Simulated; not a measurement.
# Zr6Ga4, PBE: a self-consistent calculation at fixed positions

Program: an electronic-structure code (development build), plane waves with its own PAW datasets. The cell is strained, with displaced atoms. It was generated, and needn't be a real material.

## Input

Lengths are in Å, energies in eV and positions fractional. Keys for the starting density, mixing and convergence are left out.

```yaml
crystal:
  lattice:
    - [7.39656, -0.010757, -0.014682]
    - [-0.010757, 7.379846, -0.041982]
    - [-0.007376, -0.021091, 3.82897]
  atoms:
    - { symbol: Zr, position: [0.998882, 0.001341, 0.018739] }
    - { symbol: Zr, position: [0.492045, 0.497182, 0.023479] }
    - { symbol: Zr, position: [0.181483, 0.694964, 0.500073] }
    - { symbol: Zr, position: [0.322175, 0.184539, 0.499283] }
    - { symbol: Zr, position: [0.827846, 0.315512, 0.508576] }
    - { symbol: Zr, position: [0.676682, 0.823845, 0.518348] }
    - { symbol: Ga, position: [0.380088, 0.886077, 0.996161] }
    - { symbol: Ga, position: [0.114823, 0.383484, 0.001728] }
    - { symbol: Ga, position: [0.610809, 0.1153, 0.001127] }
    - { symbol: Ga, position: [0.892846, 0.631763, 0.97165] }
kpoints:
  mp_grid: { grid: [3, 3, 5], shift: [0.5, 0.0, 0.5] }
magnetization:
  spin_polarized: false
scf:
  occupations: { method: fermi_dirac }
  lower_state_search: "off"
hamiltonian:
  pseudopotentials: { kind: paw }
  xc: pbe
basis:
  ecutwfc: 420
```

## Result

- Free energy: -40240.2921 eV per cell, -4024.0292 eV per atom (its zero depends on the PAW datasets)
- Energy extrapolated to zero smearing: -40240.1006 eV per cell
- Valence electrons: 124
- k-points at the start of the run: 23
- Spin: not polarised

Electrons near each atom are the smooth valence density's integral over a sphere (radii in Å: Zr 1.40, Ga 1.40). The spheres may overlap, only waves up to 11 Å⁻¹ are summed, and the values aren't ionic charges.

| Atom | Electrons |
|---|---|
| Zr 1 | 9.95 |
| Zr 2 | 9.90 |
| Zr 3 | 9.94 |
| Zr 4 | 9.91 |
| Zr 5 | 9.88 |
| Zr 6 | 9.90 |
| Ga 7 | 12.38 |
| Ga 8 | 12.33 |
| Ga 9 | 12.35 |
| Ga 10 | 12.31 |

Long-wave Fourier components of the smooth valence density, as its integral over the cell times exp(-iG·r), in electrons:

| h k l | d, Å | Re | Im |
|---|---|---|---|
| 1 0 0 | 7.396 | 0.50 | -1.74 |
| 0 1 0 | 7.380 | 2.17 | 0.49 |
| 1 -1 0 | 5.232 | -13.2 | -0.07 |
| 1 1 0 | 5.216 | -13.1 | 1.85 |
| 0 0 1 | 3.829 | 25.7 | 1.18 |
| 2 0 0 | 3.698 | 2.77 | 1.28 |
| 0 2 0 | 3.690 | -2.56 | 1.29 |
| 0 1 -1 | 3.414 | 2.21 | 0.91 |
| 1 0 -1 | 3.406 | 2.29 | -2.09 |
| 1 0 1 | 3.395 | -1.82 | 0.29 |
| 0 1 1 | 3.383 | -1.74 | -0.26 |
| 2 -1 0 | 3.310 | 5.72 | 0.23 |
| 1 -2 0 | 3.306 | -10.1 | -0.48 |
| 2 1 0 | 3.302 | -7.84 | -1.09 |

This state isn't known to be the ground state.
